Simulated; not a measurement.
# KCd4Te3, r2SCAN: a self-consistent calculation at fixed positions

Program: an electronic-structure code (development build), plane waves with its own PAW datasets. The cell is a known structure type with other elements put in, at an estimated volume. It was generated, and needn't be a real material.

## Input

Lengths are in Å, energies in eV and positions fractional. Keys for the starting density, mixing and convergence are left out.

```yaml
crystal:
  lattice:
    - [4.757665, 0.0, 0.0]
    - [-2.378832, 4.120264, 0.0]
    - [-2.378832, 1.373421, 12.888852]
  atoms:
    - { symbol: K, position: [0.5, 0.5, 0.5] }
    - { symbol: Cd, position: [0.09027, 0.90973, 0.27081] }
    - { symbol: Cd, position: [0.90973, 0.09027, 0.72919] }
    - { symbol: Cd, position: [0.30177, 0.69823, 0.90531] }
    - { symbol: Cd, position: [0.69823, 0.30177, 0.09469] }
    - { symbol: Te, position: [0.22904, 0.77096, 0.68712] }
    - { symbol: Te, position: [0.77096, 0.22904, 0.31288] }
    - { symbol: Te, position: [0.0, 0.0, 0.0] }
kpoints:
  mp_grid: { grid: [5, 5, 2], shift: [0.5, 0.5, 0.0] }
magnetization:
  spin_polarized: false
scf:
  occupations: { method: fermi_dirac }
  lower_state_search: "off"
hamiltonian:
  pseudopotentials: { kind: paw }
  xc: r2scan
basis:
  ecutwfc: 500
```

## Result

- Free energy: -55601.2756 eV per cell, -6950.1595 eV per atom (its zero depends on the PAW datasets)
- Energy extrapolated to zero smearing: -55601.1914 eV per cell
- Valence electrons: 137
- k-points at the start of the run: 18
- Spin: not polarised

Electrons near each atom are the smooth valence density's integral over a sphere (radii in Å: K 1.40, Cd 1.40, Te 1.40). The spheres may overlap, only waves up to 11 Å⁻¹ are summed, and the values aren't ionic charges.

| Atom | Electrons |
|---|---|
| K 1 | 7.82 |
| Cd 2 | 18.74 |
| Cd 3 | 18.74 |
| Cd 4 | 18.72 |
| Cd 5 | 18.72 |
| Te 6 | 14.22 |
| Te 7 | 14.22 |
| Te 8 | 14.10 |

Long-wave Fourier components of the smooth valence density, as its integral over the cell times exp(-iG·r), in electrons:

| h k l | d, Å | Re | Im |
|---|---|---|---|
| 0 0 1 | 12.889 | 22.2 | 0.00 |
| 0 0 2 | 6.444 | -19.6 | 0.00 |
| 0 0 3 | 4.296 | 33.6 | 0.00 |
| 0 1 0 | 4.097 | 25.2 | 0.00 |
| 1 0 0 | 4.097 | 25.2 | 0.00 |
| 1 -1 -1 | 4.097 | 25.2 | 0.00 |
| 0 1 1 | 4.030 | -16.5 | 0.00 |
| 1 0 -1 | 4.030 | -16.5 | 0.00 |
| 1 -1 0 | 4.030 | -16.5 | 0.00 |
| 0 1 -1 | 3.790 | 25.1 | 0.00 |
| 1 0 1 | 3.790 | 25.1 | 0.00 |
| 1 -1 -2 | 3.790 | 25.1 | 0.00 |
| 0 1 2 | 3.636 | -40.3 | 0.00 |
| 1 0 -2 | 3.636 | -40.3 | 0.00 |

This state isn't known to be the ground state.
